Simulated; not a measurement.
# BaS2Sn2, r2SCAN: a self-consistent calculation at fixed positions

Program: an electronic-structure code (development build), plane waves with its own PAW datasets. The cell is a known structure type with other elements put in, at an estimated volume. It was generated, and needn't be a real material.

## Input

Lengths are in Å, energies in eV and positions fractional. Keys for the starting density, mixing and convergence are left out.

```yaml
crystal:
  lattice:
    - [0.0, 4.882975, 0.0]
    - [4.882975, 0.0, 0.0]
    - [2.441488, 2.441488, -5.761099]
  atoms:
    - { symbol: Ba, position: [0.0, 0.0, 0.0] }
    - { symbol: S, position: [0.75, 0.25, 0.5] }
    - { symbol: S, position: [0.25, 0.75, 0.5] }
    - { symbol: Sn, position: [0.376, 0.376, 0.248] }
    - { symbol: Sn, position: [0.624, 0.624, 0.752] }
kpoints:
  mp_grid: { grid: [4, 4, 3], shift: [0.0, 0.0, 0.5] }
magnetization:
  spin_polarized: false
scf:
  occupations: { method: fermi_dirac, width: 0.1144 }
  lower_state_search: "off"
hamiltonian:
  pseudopotentials: { kind: paw }
  xc: r2scan
basis:
  ecutwfc: 500
```

## Result

- Free energy: -19855.8122 eV per cell, -3971.1624 eV per atom (its zero depends on the PAW datasets)
- Energy extrapolated to zero smearing: -19855.7352 eV per cell
- Valence electrons: 50
- k-points at the start of the run: 17
- Spin: not polarised

Electrons near each atom are the smooth valence density's integral over a sphere (radii in Å: Ba 1.40, S 1.32, Sn 1.40). The spheres may overlap, only waves up to 11 Å⁻¹ are summed, and the values aren't ionic charges.

| Atom | Electrons |
|---|---|
| Ba 1 | 7.32 |
| S 2 | 5.24 |
| S 3 | 5.24 |
| Sn 4 | 12.16 |
| Sn 5 | 12.16 |

Long-wave Fourier components of the smooth valence density, as its integral over the cell times exp(-iG·r), in electrons:

| h k l | d, Å | Re | Im |
|---|---|---|---|
| 0 0 1 | 5.761 | -2.38 | 0.00 |
| 0 1 0 | 4.496 | -9.40 | 0.00 |
| 0 1 1 | 4.496 | -9.40 | 0.00 |
| 1 0 0 | 4.496 | -9.40 | 0.00 |
| 1 0 1 | 4.496 | -9.40 | 0.00 |
| 1 -1 0 | 3.453 | 15.8 | 0.00 |
| 1 1 1 | 3.453 | 15.8 | 0.00 |
| 0 1 -1 | 3.019 | 14.6 | 0.00 |
| 1 0 2 | 3.019 | 14.6 | 0.00 |
| 1 0 -1 | 3.019 | 14.6 | 0.00 |
| 0 1 2 | 3.019 | 14.6 | 0.00 |
| 1 1 0 | 2.962 | 8.76 | 0.00 |
| 1 -1 1 | 2.962 | 8.77 | 0.00 |
| 1 1 2 | 2.962 | 8.75 | 0.00 |

This state isn't known to be the ground state.
